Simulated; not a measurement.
# Si8Li4Ca4, a composed functional: a self-consistent calculation at fixed positions

Program: an electronic-structure code (development build), plane waves with its own PAW datasets. The cell matches entry 7222878 of the Crystallography Open Database, at 0.986 times its volume per atom.

## Input

Lengths are in Å, energies in eV and positions fractional. Keys for the starting density, mixing and convergence are left out.

```yaml
crystal:
  lattice:
    - [7.942113, 0.0, 0.0]
    - [0.0, 3.781958, 0.0]
    - [0.0, 0.0, 10.639246]
  atoms:
    - { symbol: Si, position: [0.23, 0.25, 0.431] }
    - { symbol: Si, position: [0.27, 0.75, 0.931] }
    - { symbol: Si, position: [0.73, 0.25, 0.069] }
    - { symbol: Si, position: [0.77, 0.75, 0.569] }
    - { symbol: Li, position: [0.998, 0.25, 0.613] }
    - { symbol: Li, position: [0.502, 0.75, 0.113] }
    - { symbol: Li, position: [0.498, 0.25, 0.887] }
    - { symbol: Li, position: [0.002, 0.75, 0.387] }
    - { symbol: Si, position: [0.664, 0.25, 0.674] }
    - { symbol: Si, position: [0.836, 0.75, 0.174] }
    - { symbol: Si, position: [0.164, 0.25, 0.826] }
    - { symbol: Si, position: [0.336, 0.75, 0.326] }
    - { symbol: Ca, position: [0.135, 0.25, 0.136] }
    - { symbol: Ca, position: [0.365, 0.75, 0.636] }
    - { symbol: Ca, position: [0.635, 0.25, 0.364] }
    - { symbol: Ca, position: [0.865, 0.75, 0.864] }
kpoints:
  mp_grid: { grid: [3, 5, 2], shift: [0.5, 0.5, 0.5] }
magnetization:
  spin_polarized: false
scf:
  occupations: { method: fermi_dirac }
  lower_state_search: "off"
hamiltonian:
  pseudopotentials: { kind: paw }
  xc: { exchange: b88, correlation: lyp }
basis:
  ecutwfc: 420
```

## Result

- Free energy: -13232.8150 eV per cell, -827.0509 eV per atom (its zero depends on the PAW datasets)
- Energy extrapolated to zero smearing: -13232.7231 eV per cell
- Valence electrons: 84
- k-points at the start of the run: 6
- Spin: not polarised

Electrons near each atom are the smooth valence density's integral over a sphere (radii in Å: Si 1.40, Li 1.40, Ca 1.40). The spheres may overlap, only waves up to 11 Å⁻¹ are summed, and the values aren't ionic charges.

| Atom | Electrons |
|---|---|
| Si 1 | 3.45 |
| Si 2 | 3.45 |
| Si 3 | 3.45 |
| Si 4 | 3.45 |
| Li 5 | 2.81 |
| Li 6 | 2.81 |
| Li 7 | 2.81 |
| Li 8 | 2.81 |
| Si 9 | 3.45 |
| Si 10 | 3.45 |
| Si 11 | 3.45 |
| Si 12 | 3.45 |
| Ca 13 | 8.47 |
| Ca 14 | 8.47 |
| Ca 15 | 8.47 |
| Ca 16 | 8.47 |

Long-wave Fourier components of the smooth valence density, as its integral over the cell times exp(-iG·r), in electrons:

| h k l | d, Å | Re | Im |
|---|---|---|---|
| 1 0 1 | 6.364 | 8.38 | 0.00 |
| 1 0 -1 | 6.364 | 8.38 | 0.00 |
| 0 0 2 | 5.320 | -2.11 | 0.00 |
| 1 0 2 | 4.420 | -8.11 | 0.00 |
| 1 0 -2 | 4.420 | 8.11 | 0.00 |
| 2 0 0 | 3.971 | -6.18 | 0.00 |
| 2 0 1 | 3.720 | -15.1 | 0.00 |
| 2 0 -1 | 3.720 | 15.1 | 0.00 |
| 0 1 1 | 3.563 | -10.4 | 0.00 |
| 0 1 -1 | 3.563 | 10.4 | 0.00 |
| 1 1 1 | 3.251 | -8.76 | 0.00 |
| 1 1 -1 | 3.251 | -8.76 | 0.00 |
| 1 -1 1 | 3.251 | 8.76 | 0.00 |
| 1 -1 -1 | 3.251 | 8.76 | 0.00 |

This state isn't known to be the ground state.
